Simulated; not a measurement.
# AmO2, r2SCAN +U with spin-orbit coupling: a self-consistent calculation at fixed positions

Program: an electronic-structure code (development build), plane waves with its own PAW datasets. The cell is a known structure type with other elements put in, at an estimated volume, with no exact symmetry. It was generated, and needn't be a real material.

## Input

Lengths are in Å, energies in eV and positions fractional. Keys for the starting density, mixing and convergence are left out.

```yaml
crystal:
  lattice:
    - [0.0, 2.72490533, 2.72490533]
    - [2.72490533, 0.0, 2.72490533]
    - [2.72490533, 2.72490533, 0.0]
  atoms:
    - { symbol: Am, position: [0.997191264, 0.973761675, 0.00284473] }
    - { symbol: O, position: [0.242799473, 0.250384061, 0.256738593] }
    - { symbol: O, position: [0.747803443, 0.762238228, 0.724506373] }
kpoints:
  mp_grid: { grid: [6, 6, 6], shift: [0.0, 0.0, 0.0] }
magnetization:
  noncollinear: true
  spin_orbit: true
scf:
  occupations: { method: fermi_dirac }
hamiltonian:
  pseudopotentials: { kind: paw_fr }
  xc: r2scan
  hubbard:
    projectors: all-electron-ortho-atomic
    sites: [{ species: Am, l: f, u: 4.69, j: 0.36 }]
basis:
  ecutwfc: 500
```

## Result

- Free energy: -16732.2431 eV per cell, -5577.4144 eV per atom (its zero depends on the PAW datasets)
- Energy extrapolated to zero smearing: -16732.1897 eV per cell
- Valence electrons: 29
- k-points at the start of the run: 112
- Spin: spinor wavefunctions, with every site's spin moment under 0.01 μB

Electrons near each atom are the smooth valence density's integral over a sphere (radii in Å: Am 1.40, O 0.95). The spheres may overlap, only waves up to 11 Å⁻¹ are summed, and the values aren't ionic charges.

| Atom | Electrons |
|---|---|
| Am 1 | 14.24 |
| O 2 | 5.73 |
| O 3 | 5.73 |

Eigenvalues of the Hubbard occupation matrices (spin and orbital together):

- Am 1 5f: 0.03 0.03 0.03 0.03 0.03 0.03 0.06 0.06 0.80 0.80 0.97 0.97 0.98 0.98

Long-wave Fourier components of the smooth valence density, as the integral over the cell of the density times exp(-iG·r), in electrons:

| h k l | d, Å | Re | Im |
|---|---|---|---|
| 0 1 0 | 3.146 | 9.18 | 1.44 |
| 1 0 0 | 3.146 | 9.10 | 0.16 |
| 1 1 1 | 3.146 | 9.29 | 1.48 |
| 0 0 1 | 3.146 | 8.00 | -0.21 |
| 0 1 1 | 2.725 | -1.02 | 0.95 |
| 1 0 1 | 2.725 | -0.89 | -0.75 |
| 1 1 0 | 2.725 | -1.07 | 1.46 |
| 1 2 1 | 1.927 | 9.72 | 1.40 |
| 2 1 1 | 1.927 | 9.86 | 1.21 |
| 0 1 -1 | 1.927 | 9.81 | 0.19 |
| 1 0 -1 | 1.927 | 9.92 | -0.02 |
| 1 1 2 | 1.927 | 9.82 | 1.23 |
| 1 -1 0 | 1.927 | 9.89 | -0.21 |
| 1 2 2 | 1.643 | 2.15 | 0.81 |

A later search on this cell and these settings reached a lower state, so the state above isn't the ground state. An open f shell has many self-consistent states, and a run often ends in a higher one.
